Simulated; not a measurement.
# Sb2Ni2Sm, PBE: a self-consistent calculation at fixed positions

Program: an electronic-structure code (development build), plane waves with its own PAW datasets. The cell is disordered. It was generated, and needn't be a real material.

## Input

Lengths are in Å, energies in eV and positions fractional. Keys for the starting density, mixing and convergence are left out.

```yaml
crystal:
  lattice:
    - [4.63072, 0.345996, -0.677319]
    - [-0.2378, 4.325778, -0.293908]
    - [0.06144, -0.221487, 4.541915]
  atoms:
    - { symbol: Sb, position: [0.517567, 0.68488, 0.697368] }
    - { symbol: Sb, position: [0.595055, 0.058979, 0.319063] }
    - { symbol: Ni, position: [0.994078, 0.525644, 0.465244] }
    - { symbol: Ni, position: [0.369483, 0.54693, 0.162159] }
    - { symbol: Sm, position: [0.03509, 0.030309, 0.920447] }
kpoints:
  mp_grid: { grid: [4, 4, 4], shift: [0.5, 0.5, 0.5] }
magnetization:
  spin_polarized: false
scf:
  occupations: { method: fermi_dirac }
  lower_state_search: "off"
hamiltonian:
  pseudopotentials: { kind: paw }
  xc: pbe
basis:
  ecutwfc: 420
```

## Result

- Free energy: -32888.0020 eV per cell, -6577.6004 eV per atom (its zero depends on the PAW datasets)
- Energy extrapolated to zero smearing: -32887.6127 eV per cell
- Valence electrons: 82
- k-points at the start of the run: 32
- Spin: not polarised

Electrons near each atom are the smooth valence density's integral over a sphere (radii in Å: Sb 1.40, Ni 1.38, Sm 1.40). The spheres may overlap, only waves up to 11 Å⁻¹ are summed, and the values aren't ionic charges.

| Atom | Electrons |
|---|---|
| Sb 1 | 13.55 |
| Sb 2 | 13.50 |
| Ni 3 | 17.63 |
| Ni 4 | 18.12 |
| Sm 5 | 13.95 |

Long-wave Fourier components of the smooth valence density, as its integral over the cell times exp(-iG·r), in electrons:

| h k l | d, Å | Re | Im |
|---|---|---|---|
| 1 0 0 | 4.650 | -4.50 | -5.80 |
| 0 0 1 | 4.477 | -5.32 | -10.8 |
| 0 1 0 | 4.312 | -13.0 | 11.2 |
| 1 0 -1 | 3.461 | -0.39 | -18.7 |
| 0 1 -1 | 3.300 | 18.8 | -10.4 |
| 1 1 0 | 3.184 | 4.06 | 3.96 |
| 1 -1 0 | 3.140 | -2.92 | 19.5 |
| 1 0 1 | 3.031 | -8.74 | -2.49 |
| 0 1 1 | 2.943 | 5.31 | 4.47 |
| 1 1 -1 | 2.839 | 5.12 | -4.66 |
| 1 -1 -1 | 2.578 | 18.9 | -6.74 |
| 1 -1 1 | 2.564 | 27.6 | 17.0 |
| 1 1 1 | 2.404 | 42.1 | 1.43 |
| 2 0 0 | 2.325 | 26.0 | 1.94 |

This state isn't known to be the ground state.
